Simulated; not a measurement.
# Fe2Se2H8Li2B2, PBE: a self-consistent calculation at fixed positions

Program: an electronic-structure code (development build), plane waves with its own PAW datasets. The cell is a stack of two films. It was generated, and needn't be a real material.

## Input

Lengths are in Å, energies in eV and positions fractional. Keys for the starting density, mixing and convergence are left out.

```yaml
crystal:
  lattice:
    - [3.789591, -0.000332, 0.00049]
    - [0.93031, -6.747725, 0.000901]
    - [0.000961, -0.00086, 7.437553]
  atoms:
    - { symbol: Fe, position: [0.840573, 0.866238, 0.127001] }
    - { symbol: Fe, position: [0.010691, 0.46212, 0.293235] }
    - { symbol: Se, position: [0.184577, 0.140813, 0.160575] }
    - { symbol: Se, position: [0.449477, 0.587576, 0.082363] }
    - { symbol: H, position: [0.925121, 0.852309, 0.798232] }
    - { symbol: H, position: [0.491372, 0.332324, 0.511643] }
    - { symbol: Li, position: [0.742686, 0.104882, 0.905377] }
    - { symbol: Li, position: [0.743219, 0.59099, 0.923041] }
    - { symbol: B, position: [0.778413, 0.845382, 0.639102] }
    - { symbol: B, position: [0.205192, 0.351827, 0.92693] }
    - { symbol: H, position: [0.569468, 0.994723, 0.626291] }
    - { symbol: H, position: [0.194016, 0.188594, 0.830252] }
    - { symbol: H, position: [0.528923, 0.726392, 0.625876] }
    - { symbol: H, position: [0.258631, 0.505562, 0.808465] }
    - { symbol: H, position: [0.972176, 0.858328, 0.53418] }
    - { symbol: H, position: [0.017694, 0.358286, 0.507561] }
kpoints:
  mp_grid: { grid: [5, 3, 3], shift: [0.5, 0.0, 0.0] }
magnetization:
  spin_polarized: false
scf:
  occupations: { method: fermi_dirac }
  lower_state_search: "off"
hamiltonian:
  pseudopotentials: { kind: paw }
  xc: pbe
basis:
  ecutwfc: 420
```

## Result

- Free energy: -20736.3510 eV per cell, -1296.0219 eV per atom (its zero depends on the PAW datasets)
- Energy extrapolated to zero smearing: -20736.1275 eV per cell
- Valence electrons: 84
- k-points at the start of the run: 23
- Spin: not polarised

Electrons near each atom are the smooth valence density's integral over a sphere (radii in Å: Fe 1.40, Se 1.40, H 0.66, Li 1.40, B 1.15). The spheres may overlap, only waves up to 11 Å⁻¹ are summed, and the values aren't ionic charges.

| Atom | Electrons |
|---|---|
| Fe 1 | 15.30 |
| Fe 2 | 15.35 |
| Se 3 | 15.05 |
| Se 4 | 15.50 |
| H 5 | 0.72 |
| H 6 | 0.43 |
| Li 7 | 2.92 |
| Li 8 | 5.49 |
| B 9 | 3.50 |
| B 10 | 2.80 |
| H 11 | 0.77 |
| H 12 | 0.71 |
| H 13 | 0.69 |
| H 14 | 0.64 |
| H 15 | 0.87 |
| H 16 | 0.55 |

Long-wave Fourier components of the smooth valence density, as its integral over the cell times exp(-iG·r), in electrons:

| h k l | d, Å | Re | Im |
|---|---|---|---|
| 0 0 1 | 7.438 | 29.3 | -34.8 |
| 0 1 0 | 6.748 | -7.50 | 3.94 |
| 0 1 1 | 4.998 | -0.17 | 11.7 |
| 0 1 -1 | 4.997 | 4.57 | -0.22 |
| 1 0 0 | 3.754 | 13.6 | -1.48 |
| 0 0 2 | 3.719 | -6.74 | -25.1 |
| 1 1 0 | 3.489 | -12.9 | -0.58 |
| 0 2 0 | 3.374 | 12.0 | -2.78 |
| 1 0 1 | 3.352 | -11.4 | -15.7 |
| 1 0 -1 | 3.351 | 1.11 | 13.2 |
| 0 1 2 | 3.257 | 11.5 | -6.76 |
| 0 1 -2 | 3.257 | -10.9 | 22.0 |
| 1 1 1 | 3.159 | 1.92 | 10.4 |
| 1 1 -1 | 3.159 | 12.7 | -9.96 |

This state isn't known to be the ground state.
